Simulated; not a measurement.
# EuS2Rb, a composed functional: a self-consistent calculation at fixed positions

Program: an electronic-structure code (development build), plane waves with its own PAW datasets. The cell matches entry 4030795 of the Crystallography Open Database, at 1.026 times its volume per atom.

## Input

Lengths are in Å, energies in eV and positions fractional. Keys for the starting density, mixing and convergence are left out.

```yaml
crystal:
  lattice:
    - [2.080605, 3.603713, 0.0]
    - [-2.080605, 3.603713, 0.0]
    - [-2.080605, 1.201234, 7.695112]
  atoms:
    - { symbol: Eu, position: [0.5, 0.0, 0.5] }
    - { symbol: S, position: [0.2319, 0.5362, 0.6957] }
    - { symbol: S, position: [0.7681, 0.4638, 0.3043] }
    - { symbol: Rb, position: [0.0, 0.0, 0.0] }
kpoints:
  mp_grid: { grid: [5, 5, 3], shift: [0.0, 0.5, 0.5] }
magnetization:
  spin_polarized: false
scf:
  occupations: { method: fermi_dirac, width: 0.0184 }
  lower_state_search: standard
hamiltonian:
  pseudopotentials: { kind: paw }
  xc: { exchange: r2scan, correlation: pbe }
basis:
  ecutwfc: 500
```

## Result

- Free energy: -13869.8143 eV per cell, -3467.4536 eV per atom (its zero depends on the PAW datasets)
- Energy extrapolated to zero smearing: -13869.8143 eV per cell
- Valence electrons: 38
- k-points at the start of the run: 38 (the crystal's symmetry wasn't imposed)
- Spin: not polarised

Electrons near each atom are the smooth valence density's integral over a sphere (radii in Å: Eu 1.40, S 1.32, Rb 1.40). The spheres may overlap, only waves up to 11 Å⁻¹ are summed, and the values aren't ionic charges.

| Atom | Electrons |
|---|---|
| Eu 1 | 14.56 |
| S 2 | 5.39 |
| S 3 | 5.39 |
| Rb 4 | 7.49 |

Long-wave Fourier components of the smooth valence density, as its integral over the cell times exp(-iG·r), in electrons:

| h k l | d, Å | Re | Im |
|---|---|---|---|
| 0 0 1 | 7.695 | -11.1 | 0.00 |
| 0 0 2 | 3.848 | 10.9 | 0.00 |
| 1 0 0 | 3.561 | -4.99 | 0.00 |
| 0 1 1 | 3.561 | -4.99 | 0.00 |
| 1 1 0 | 3.561 | -4.99 | 0.00 |
| 1 0 -1 | 3.440 | 9.02 | 0.00 |
| 0 1 0 | 3.440 | 9.02 | 0.00 |
| 1 1 1 | 3.440 | 9.02 | 0.00 |
| 1 1 -1 | 3.057 | 19.0 | 0.00 |
| 1 0 1 | 3.057 | 19.0 | 0.00 |
| 0 1 2 | 3.057 | 19.0 | 0.00 |
| 0 1 -1 | 2.841 | -2.57 | 0.00 |
| 1 0 -2 | 2.841 | -2.57 | 0.00 |
| 1 1 2 | 2.841 | -2.57 | 0.00 |

This state isn't known to be the ground state.
